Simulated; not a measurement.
# Eu, a composed functional: a self-consistent calculation at fixed positions

Program: an electronic-structure code (development build), plane waves with its own PAW datasets. The system is an isolated atom, molecule or cluster in a periodic box.

## Input

Lengths are in Å, energies in eV and positions fractional. Keys for the starting density, mixing and convergence are left out.

```yaml
crystal:
  lattice:
    - [9.665438, 0.0, 0.0]
    - [0.0, 10.199976, 0.0]
    - [0.0, 0.0, 9.652094]
  atoms:
    - { symbol: Eu, position: [0.5, 0.5, 0.5], spin: 7.0 }
kpoints:
  mp_grid: { grid: [1, 1, 1], shift: [0.0, 0.0, 0.0] }
magnetization:
  spin_polarized: true
scf:
  occupations: { method: fermi_dirac, width: 0.0279 }
hamiltonian:
  pseudopotentials: { kind: paw }
  xc: { exchange: pbe, correlation: pbe }
basis:
  ecutwfc: 420
```

## Result

- Free energy: -8764.6082 eV per cell, -8764.6082 eV per atom (its zero depends on the PAW datasets)
- Energy extrapolated to zero smearing: -8764.6082 eV per cell
- Valence electrons: 17
- k-points at the start of the run: 1
- Spin: collinear
- Total spin moment of the cell: about 7.0 μB

Electrons near each atom are the smooth valence density's integral over a sphere (radii in Å: Eu 1.40). The spheres may overlap, only waves up to 11 Å⁻¹ are summed, and the values aren't ionic charges. The spin moments are the program's own, from other spheres that don't overlap.

| Atom | Electrons | Spin moment, μB |
|---|---|---|
| Eu 1 | 14.67 | 7.01 |

Long-wave Fourier components of the smooth valence density, as its integral over the cell times exp(-iG·r), in electrons:

| h k l | d, Å | Re | Im |
|---|---|---|---|
| 0 1 0 | 10.200 | -15.8 | 0.00 |
| 1 0 0 | 9.665 | -15.7 | 0.00 |
| 0 0 1 | 9.652 | -15.7 | 0.00 |
| 1 1 0 | 7.016 | 14.7 | 0.00 |
| 1 -1 0 | 7.016 | 14.7 | 0.00 |
| 0 1 1 | 7.011 | 14.7 | 0.00 |
| 0 1 -1 | 7.011 | 14.7 | 0.00 |
| 1 0 1 | 6.830 | 14.6 | 0.00 |
| 1 0 -1 | 6.830 | 14.6 | 0.00 |
| 1 1 1 | 5.675 | -13.8 | 0.00 |
| 1 1 -1 | 5.675 | -13.8 | 0.00 |
| 1 -1 1 | 5.675 | -13.8 | 0.00 |
| 1 -1 -1 | 5.675 | -13.8 | 0.00 |
| 0 2 0 | 5.100 | 13.3 | 0.00 |

This state isn't known to be the ground state.
